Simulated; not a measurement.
# K2Sn2Sb2, a composed functional: a self-consistent calculation at fixed positions

Program: an electronic-structure code (development build), plane waves with its own PAW datasets. The cell is a known structure type with other elements put in, then strained and with its atoms displaced. It was generated, and needn't be a real material.

## Input

Lengths are in Å, energies in eV and positions fractional. Keys for the starting density, mixing and convergence are left out.

```yaml
crystal:
  lattice:
    - [4.277353, 0.025326, 0.048456]
    - [-2.116743, 3.856968, -0.095934]
    - [0.151391, -0.258692, 13.256853]
  atoms:
    - { symbol: K, position: [0.336445, 0.684212, 0.997584] }
    - { symbol: K, position: [0.723496, 0.331841, 0.497288] }
    - { symbol: Sn, position: [0.040478, 0.092022, 0.291058] }
    - { symbol: Sn, position: [0.024477, 0.074987, 0.793917] }
    - { symbol: Sb, position: [0.292906, 0.590776, 0.667037] }
    - { symbol: Sb, position: [0.718544, 0.343606, 0.185946] }
kpoints:
  mp_grid: { grid: [5, 5, 2], shift: [0.5, 0.5, 0.0] }
magnetization:
  spin_polarized: false
scf:
  occupations: { method: gaussian, width: 0.0658 }
  lower_state_search: "off"
hamiltonian:
  pseudopotentials: { kind: paw }
  xc: { exchange: { rpw86: 0.39, b88: 0.61 }, correlation: pbe }
basis:
  ecutwfc: 420
```

## Result

- Free energy: -28240.6957 eV per cell, -4706.7826 eV per atom (its zero depends on the PAW datasets)
- Energy extrapolated to zero smearing: -28240.6957 eV per cell
- Valence electrons: 76
- k-points at the start of the run: 26
- Spin: not polarised

Electrons near each atom are the smooth valence density's integral over a sphere (radii in Å: K 1.40, Sn 1.40, Sb 1.40). The spheres may overlap, only waves up to 11 Å⁻¹ are summed, and the values aren't ionic charges.

| Atom | Electrons |
|---|---|
| K 1 | 7.84 |
| K 2 | 7.87 |
| Sn 3 | 12.29 |
| Sn 4 | 12.19 |
| Sb 5 | 13.16 |
| Sb 6 | 13.21 |

Long-wave Fourier components of the smooth valence density, as its integral over the cell times exp(-iG·r), in electrons:

| h k l | d, Å | Re | Im |
|---|---|---|---|
| 0 0 1 | 13.247 | -1.33 | -0.84 |
| 0 0 2 | 6.624 | -21.7 | -8.05 |
| 0 0 3 | 4.416 | 0.38 | 4.30 |
| 0 1 0 | 3.867 | -3.35 | -12.7 |
| 1 0 0 | 3.762 | 10.0 | -2.91 |
| 0 1 -1 | 3.751 | 17.0 | 6.43 |
| 1 -1 0 | 3.723 | -0.27 | 9.70 |
| 0 1 1 | 3.675 | -11.0 | 2.69 |
| 1 -1 1 | 3.621 | -15.3 | 4.77 |
| 1 0 1 | 3.620 | 15.8 | -2.06 |
| 1 0 -1 | 3.617 | -18.4 | -1.20 |
| 1 -1 -1 | 3.549 | 15.0 | -3.23 |
| 0 1 -2 | 3.397 | -13.7 | -8.07 |
| 0 0 4 | 3.312 | 14.0 | 3.18 |

This state isn't known to be the ground state.
